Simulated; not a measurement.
# S2Ag, PBE0: a self-consistent calculation at fixed positions

Program: an electronic-structure code (development build), plane waves with its own PAW datasets. The cell is a known structure type with other elements put in, at an estimated volume. It was generated, and needn't be a real material.

## Input

Lengths are in Å, energies in eV and positions fractional. Keys for the starting density, mixing and convergence are left out.

```yaml
crystal:
  lattice:
    - [3.363219, 0.0, 0.0]
    - [-1.68161, 2.912634, 0.0]
    - [0.0, -1.941753, 6.265872]
  atoms:
    - { symbol: S, position: [0.25, 0.5, 0.75] }
    - { symbol: S, position: [0.75, 0.5, 0.25] }
    - { symbol: Ag, position: [0.0, 0.0, 0.0] }
kpoints:
  mp_grid: { grid: [4, 4, 2], shift: [0, 0, 0] }
magnetization:
  spin_polarized: false
scf:
  occupations: { method: fermi_dirac }
hamiltonian:
  pseudopotentials: { kind: paw }
  xc: pbe0
basis:
  ecutwfc: 420
```

## Result

The hybrid ran on the mesh above. Its free energy and density were then corrected to a 6×6×3 mesh, by adding the change that a PBE run showed between the two meshes.

- Free energy: -9396.1448 eV per cell, -3132.0483 eV per atom (its zero depends on the PAW datasets)
- Valence electrons: 31
- k-points at the start of the run: 14
- Spin: not polarised

Electrons near each atom are the smooth valence density's integral over a sphere (radii in Å: S 1.32, Ag 1.40). The spheres may overlap, only waves up to 11 Å⁻¹ are summed, and the values aren't ionic charges.

| Atom | Electrons |
|---|---|
| S 1 | 5.11 |
| S 2 | 5.11 |
| Ag 3 | 18.26 |

Long-wave Fourier components of the smooth valence density, as its integral over the cell times exp(-iG·r), in electrons:

| h k l | d, Å | Re | Im |
|---|---|---|---|
| 0 0 1 | 6.266 | 17.0 | 0.00 |
| 0 0 2 | 3.133 | 7.46 | 0.00 |
| 0 1 -1 | 2.878 | 12.2 | 0.00 |
| 1 0 0 | 2.878 | 12.2 | 0.00 |
| 1 -1 0 | 2.878 | 12.2 | 0.00 |
| 0 1 0 | 2.782 | 7.46 | 0.00 |
| 1 0 -1 | 2.782 | 7.47 | 0.00 |
| 1 -1 1 | 2.782 | 7.47 | 0.00 |
| 0 1 -2 | 2.476 | 14.0 | 0.00 |
| 1 0 1 | 2.476 | 14.0 | 0.00 |
| 1 -1 -1 | 2.476 | 14.0 | 0.00 |
| 1 0 -2 | 2.303 | 9.84 | 0.00 |
| 0 1 1 | 2.303 | 9.85 | 0.00 |
| 1 -1 2 | 2.303 | 9.84 | 0.00 |

This state isn't known to be the ground state.
